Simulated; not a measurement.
# Se2CrKPBO4, r2SCAN +U: a self-consistent calculation at fixed positions

Program: an electronic-structure code (development build), plane waves with its own PAW datasets. The cell is a stack of two films. It was generated, and needn't be a real material.

## Input

Lengths are in Å, energies in eV and positions fractional. Keys for the starting density, mixing and convergence are left out.

```yaml
crystal:
  lattice:
    - [4.011637, -8.0e-06, 1.7e-05]
    - [-2.005825, 3.579161, 3.2e-05]
    - [4.5e-05, 0.000117, 10.433147]
  atoms:
    - { symbol: Se, position: [0.71402, 0.149568, 0.497769], spin: 0.0 }
    - { symbol: Se, position: [0.039799, 0.8133, 0.282077], spin: 0.0 }
    - { symbol: Cr, position: [0.373434, 0.48632, 0.388887], spin: 3.0 }
    - { symbol: K, position: [0.709545, 0.152142, 0.095142], spin: 0.0 }
    - { symbol: P, position: [0.388564, 0.483397, 0.770154], spin: 0.0 }
    - { symbol: B, position: [0.075343, 0.834321, 0.670823], spin: 0.0 }
    - { symbol: O, position: [0.517492, 0.448288, 0.927361], spin: 0.0 }
    - { symbol: O, position: [0.701502, 0.586016, 0.659484], spin: 0.0 }
    - { symbol: O, position: [0.080226, 0.145733, 0.715512], spin: 0.0 }
    - { symbol: O, position: [0.260237, 0.74823, 0.767043], spin: 0.0 }
kpoints:
  mp_grid: { grid: [5, 5, 2], shift: [0.0, 0.5, 0.0] }
magnetization:
  spin_polarized: true
scf:
  occupations: { method: cold, width: 0.0694 }
hamiltonian:
  pseudopotentials: { kind: paw }
  xc: r2scan
  hubbard:
    projectors: all-electron-ortho-atomic
    sites: [{ species: Cr, l: d, u_eff: 1.66 }]
basis:
  ecutwfc: 500
```

## Result

- Free energy: -19072.9428 eV per cell, -1907.2943 eV per atom (its zero depends on the PAW datasets)
- Energy extrapolated to zero smearing: -19072.9428 eV per cell
- Valence electrons: 87
- k-points at the start of the run: 26
- Spin: collinear
- Total spin moment of the cell: about 3.0 μB

Electrons near each atom are the smooth valence density's integral over a sphere (radii in Å: Se 1.40, Cr 1.40, K 1.40, P 1.39, B 1.15, O 0.95). The spheres may overlap, only waves up to 11 Å⁻¹ are summed, and the values aren't ionic charges. The spin moments are the program's own, from other spheres that don't overlap.

| Atom | Electrons | Spin moment, μB |
|---|---|---|
| Se 1 | 15.10 | -0.27 |
| Se 2 | 15.17 | -0.22 |
| Cr 3 | 13.10 | 3.31 |
| K 4 | 7.90 | -0.01 |
| P 5 | 9.82 | 0.00 |
| B 6 | 5.45 | 0.01 |
| O 7 | 5.64 | 0.00 |
| O 8 | 6.14 | -0.01 |
| O 9 | 6.28 | -0.01 |
| O 10 | 6.27 | 0.00 |

Eigenvalues of the Hubbard occupation matrices (spin up; spin down):

- Cr 3 3d: 0.58 0.64 0.98 0.99 0.99; 0.04 0.05 0.05 0.20 0.21

Long-wave Fourier components of the smooth valence density, as its integral over the cell times exp(-iG·r), in electrons:

| h k l | d, Å | Re | Im |
|---|---|---|---|
| 0 0 1 | 10.433 | -21.0 | -2.81 |
| 0 0 2 | 5.217 | -7.67 | 8.47 |
| 0 1 0 | 3.579 | -2.38 | -1.21 |
| 1 -1 0 | 3.500 | 2.62 | -1.78 |
| 1 0 0 | 3.500 | -2.41 | 2.98 |
| 0 0 3 | 3.478 | 6.55 | -9.92 |
| 0 1 1 | 3.385 | 3.49 | -1.66 |
| 0 1 -1 | 3.385 | -4.78 | 6.16 |
| 1 0 1 | 3.318 | -0.17 | -8.44 |
| 1 -1 -1 | 3.318 | 5.54 | -7.92 |
| 1 -1 1 | 3.318 | -3.49 | -2.85 |
| 1 0 -1 | 3.318 | -0.96 | 2.96 |
| 0 1 2 | 2.951 | -5.38 | -34.7 |
| 0 1 -2 | 2.951 | 4.77 | -11.1 |

This state isn't known to be the ground state.
